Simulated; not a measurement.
# ScRu, ωPBEh: a self-consistent calculation at fixed positions

Program: an electronic-structure code (development build), plane waves with its own PAW datasets. The cell is a known structure type with other elements put in, at an estimated volume. It was generated, and needn't be a real material.

## Input

Lengths are in Å, energies in eV and positions fractional. Keys for the starting density, mixing and convergence are left out.

```yaml
crystal:
  lattice:
    - [3.322958, 0.0, 0.0]
    - [0.0, 3.322958, 0.0]
    - [0.0, 0.0, 3.322958]
  atoms:
    - { symbol: Sc, position: [0.0, 0.0, 0.0] }
    - { symbol: Ru, position: [0.5, 0.5, 0.5] }
kpoints:
  mp_grid: { grid: [4, 4, 4], shift: [0, 0, 0] }
magnetization:
  spin_polarized: false
scf:
  occupations: { method: gaussian, width: 0.0386 }
hamiltonian:
  pseudopotentials: { kind: paw }
  xc: wpbeh
basis:
  ecutwfc: 420
```

## Result

The hybrid ran on the mesh above. Its free energy and density were then corrected to a 5×5×5 mesh, by adding the change that a PBE run showed between the two meshes.

- Free energy: -8016.1960 eV per cell, -4008.0980 eV per atom (its zero depends on the PAW datasets)
- Valence electrons: 27
- k-points at the start of the run: 10
- Spin: not polarised

Electrons near each atom are the smooth valence density's integral over a sphere (radii in Å: Sc 1.40, Ru 1.40). The spheres may overlap, only waves up to 11 Å⁻¹ are summed, and the values aren't ionic charges.

| Atom | Electrons |
|---|---|
| Sc 1 | 9.57 |
| Ru 2 | 15.05 |

Long-wave Fourier components of the smooth valence density, as its integral over the cell times exp(-iG·r), in electrons:

| h k l | d, Å | Re | Im |
|---|---|---|---|
| 0 0 1 | 3.323 | -3.76 | 0.00 |
| 0 1 0 | 3.323 | -3.76 | 0.00 |
| 1 0 0 | 3.323 | -3.76 | 0.00 |
| 0 1 1 | 2.350 | 12.2 | 0.00 |
| 0 1 -1 | 2.350 | 12.2 | 0.00 |
| 1 0 1 | 2.350 | 12.2 | 0.00 |
| 1 0 -1 | 2.350 | 12.2 | 0.00 |
| 1 1 0 | 2.350 | 12.2 | 0.00 |
| 1 -1 0 | 2.350 | 12.2 | 0.00 |
| 1 1 1 | 1.919 | -1.54 | 0.00 |
| 1 1 -1 | 1.919 | -1.54 | 0.00 |
| 1 -1 1 | 1.919 | -1.54 | 0.00 |
| 1 -1 -1 | 1.919 | -1.54 | 0.00 |
| 0 0 2 | 1.661 | 6.91 | 0.00 |

This state isn't known to be the ground state.
